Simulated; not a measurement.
# NaS2Li, PBE: a self-consistent calculation at fixed positions

Program: an electronic-structure code (development build), plane waves with its own PAW datasets. The cell is a known structure type with other elements put in, then strained and with its atoms displaced. It was generated, and needn't be a real material.

## Input

Lengths are in Å, energies in eV and positions fractional. Keys for the starting density, mixing and convergence are left out.

```yaml
crystal:
  lattice:
    - [1.801319, 3.167923, 0.020322]
    - [-1.847965, 3.194854, 0.021438]
    - [-0.001943, 0.041997, 6.460387]
  atoms:
    - { symbol: Na, position: [0.942542, 0.067414, 0.993496] }
    - { symbol: S, position: [0.388241, 0.351591, 0.23389] }
    - { symbol: S, position: [0.732682, 0.649533, 0.791594] }
    - { symbol: Li, position: [0.011788, 0.05939, 0.525372] }
kpoints:
  mp_grid: { grid: [6, 6, 3], shift: [0.5, 0.0, 0.5] }
magnetization:
  spin_polarized: false
scf:
  occupations: { method: cold, width: 0.2119 }
  lower_state_search: "off"
hamiltonian:
  pseudopotentials: { kind: paw }
  xc: pbe
basis:
  ecutwfc: 420
```

## Result

- Free energy: -3495.5768 eV per cell, -873.8942 eV per atom (its zero depends on the PAW datasets)
- Energy extrapolated to zero smearing: -3495.5776 eV per cell
- Valence electrons: 24
- k-points at the start of the run: 54
- Spin: not polarised

Electrons near each atom are the smooth valence density's integral over a sphere (radii in Å: Na 1.40, S 1.32, Li 1.40). The spheres may overlap, only waves up to 11 Å⁻¹ are summed, and the values aren't ionic charges.

| Atom | Electrons |
|---|---|
| Na 1 | 8.84 |
| S 2 | 5.06 |
| S 3 | 5.16 |
| Li 4 | 2.51 |

Long-wave Fourier components of the smooth valence density, as its integral over the cell times exp(-iG·r), in electrons:

| h k l | d, Å | Re | Im |
|---|---|---|---|
| 0 0 1 | 6.460 | 7.54 | 0.61 |
| 0 0 2 | 3.230 | 3.24 | 0.84 |
| 0 1 0 | 3.186 | 4.53 | -3.49 |
| 1 1 0 | 3.181 | 6.18 | -0.32 |
| 1 0 0 | 3.145 | 5.74 | 3.33 |
| 1 1 1 | 2.869 | 8.52 | -0.85 |
| 0 1 1 | 2.865 | 0.30 | -1.19 |
| 0 1 -1 | 2.849 | 7.29 | -2.27 |
| 1 1 -1 | 2.839 | 0.47 | 1.19 |
| 1 0 1 | 2.835 | 0.25 | 4.95 |
| 1 0 -1 | 2.821 | 7.87 | 0.82 |
| 1 1 2 | 2.281 | 8.58 | -1.98 |
| 0 1 2 | 2.276 | 7.31 | -3.06 |
| 1 0 2 | 2.260 | 6.91 | 1.69 |

This state isn't known to be the ground state.
